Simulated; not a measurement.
# Ca2, a composed functional: a self-consistent calculation at fixed positions

Program: an electronic-structure code (development build), plane waves with its own PAW datasets. The cell matches entry 9008489 of the Crystallography Open Database, at 0.999 times its volume per atom.

## Input

Lengths are in Å, energies in eV and positions fractional. Keys for the starting density, mixing and convergence are left out.

```yaml
crystal:
  lattice:
    - [3.97845516, 0.0, 0.0]
    - [-1.98922758, 3.44544213, 0.0]
    - [0.0, 0.0, 6.51746926]
  atoms:
    - { symbol: Ca, position: [0.33333, 0.66667, 0.25] }
    - { symbol: Ca, position: [0.66666, 0.33333, 0.75] }
kpoints:
  mp_grid: { grid: [5, 5, 3], shift: [0.0, 0.0, 0.0] }
magnetization:
  spin_polarized: false
scf:
  occupations: { method: fermi_dirac }
  lower_state_search: "off"
hamiltonian:
  pseudopotentials: { kind: paw }
  xc: { exchange: r2scan, correlation: pbe }
basis:
  ecutwfc: 500
```

## Result

- Free energy: -3643.3773 eV per cell, -1821.6887 eV per atom (its zero depends on the PAW datasets)
- Energy extrapolated to zero smearing: -3643.3491 eV per cell
- Valence electrons: 20
- k-points at the start of the run: 10
- Spin: not polarised

Electrons near each atom are the smooth valence density's integral over a sphere (radii in Å: Ca 1.40). The spheres may overlap, only waves up to 11 Å⁻¹ are summed, and the values aren't ionic charges.

| Atom | Electrons |
|---|---|
| Ca 1 | 8.27 |
| Ca 2 | 8.27 |

Long-wave Fourier components of the smooth valence density, as its integral over the cell times exp(-iG·r), in electrons:

| h k l | d, Å | Re | Im |
|---|---|---|---|
| 1 0 0 | 3.445 | -6.04 | 0.00 |
| 0 1 0 | 3.445 | -6.04 | 0.00 |
| 1 -1 0 | 3.445 | -6.04 | 0.00 |
| 0 0 2 | 3.259 | -11.6 | 0.00 |
| 0 1 1 | 3.046 | 9.67 | 0.00 |
| 0 1 -1 | 3.046 | -9.67 | 0.00 |
| 1 0 1 | 3.046 | -9.67 | 0.00 |
| 1 0 -1 | 3.046 | 9.67 | 0.00 |
| 1 -1 1 | 3.046 | 9.67 | 0.00 |
| 1 -1 -1 | 3.046 | -9.67 | 0.00 |
| 0 1 2 | 2.368 | 4.53 | 0.00 |
| 0 1 -2 | 2.368 | 4.53 | 0.00 |
| 1 0 2 | 2.368 | 4.53 | 0.00 |
| 1 0 -2 | 2.368 | 4.53 | 0.00 |

This state isn't known to be the ground state.
